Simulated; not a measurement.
# Os2O4, r2SCAN +U with spin-orbit coupling: a self-consistent calculation at fixed positions

Program: an electronic-structure code (development build), plane waves with its own PAW datasets. The cell is a known structure type with other elements put in, at an estimated volume. It was generated, and needn't be a real material.

## Input

Lengths are in Å, energies in eV and positions fractional. Keys for the starting density, mixing and convergence are left out.

```yaml
crystal:
  lattice:
    - [4.7103021, 0.0, 0.0]
    - [0.0, 4.7103021, 0.0]
    - [0.0, 0.0, 3.09632498]
  atoms:
    - { symbol: Os, position: [0.0, 0.0, 0.0] }
    - { symbol: Os, position: [0.5, 0.5, 0.5] }
    - { symbol: O, position: [0.304, 0.304, 0.0] }
    - { symbol: O, position: [0.696, 0.696, 0.0] }
    - { symbol: O, position: [0.804, 0.196, 0.5] }
    - { symbol: O, position: [0.196, 0.804, 0.5] }
kpoints:
  mp_grid: { grid: [4, 4, 6], shift: [0.0, 0.0, 0.0] }
magnetization:
  noncollinear: true
  spin_orbit: true
scf:
  occupations: { method: fermi_dirac, width: 0.0277 }
hamiltonian:
  pseudopotentials: { kind: paw_fr }
  xc: r2scan
  hubbard:
    projectors: all-electron-ortho-atomic
    sites: [{ species: Os, l: d, u_eff: 2.58 }]
basis:
  ecutwfc: 500
```

## Result

- Free energy: -25011.2764 eV per cell, -4168.5461 eV per atom (its zero depends on the PAW datasets)
- Energy extrapolated to zero smearing: -25011.2753 eV per cell
- Valence electrons: 56
- k-points at the start of the run: 24
- Spin: spinor wavefunctions, with every site's spin moment under 0.01 μB

Electrons near each atom are the smooth valence density's integral over a sphere (radii in Å: Os 1.40, O 0.95). The spheres may overlap, only waves up to 11 Å⁻¹ are summed, and the values aren't ionic charges.

| Atom | Electrons |
|---|---|
| Os 1 | 15.10 |
| Os 2 | 15.10 |
| O 3 | 5.77 |
| O 4 | 5.77 |
| O 5 | 5.77 |
| O 6 | 5.77 |

Eigenvalues of the Hubbard occupation matrices (spin and orbital together):

- Os 1 5d: 0.35 0.35 0.37 0.37 0.40 0.40 0.91 0.91 0.98 0.98
- Os 2 5d: 0.35 0.35 0.37 0.37 0.40 0.40 0.91 0.91 0.98 0.98

Long-wave Fourier components of the smooth valence density, as its integral over the cell times exp(-iG·r), in electrons:

| h k l | d, Å | Re | Im |
|---|---|---|---|
| 1 1 0 | 3.331 | 21.7 | 0.00 |
| 1 -1 0 | 3.331 | 21.7 | 0.00 |
| 0 1 1 | 2.587 | 9.86 | 0.00 |
| 0 1 -1 | 2.587 | 9.86 | 0.00 |
| 1 0 1 | 2.587 | 9.86 | 0.00 |
| 1 0 -1 | 2.587 | 9.86 | 0.00 |
| 0 2 0 | 2.355 | 2.19 | 0.00 |
| 2 0 0 | 2.355 | 2.19 | 0.00 |
| 1 1 1 | 2.268 | -12.4 | 0.00 |
| 1 1 -1 | 2.268 | -12.4 | 0.00 |
| 1 -1 1 | 2.268 | 12.4 | 0.00 |
| 1 -1 -1 | 2.268 | 12.4 | 0.00 |
| 1 2 0 | 2.107 | 7.71 | 0.00 |
| 1 -2 0 | 2.107 | -7.71 | 0.00 |

A later search on this cell and these settings reached a state 100 meV per atom lower, so the state above isn't the ground state.
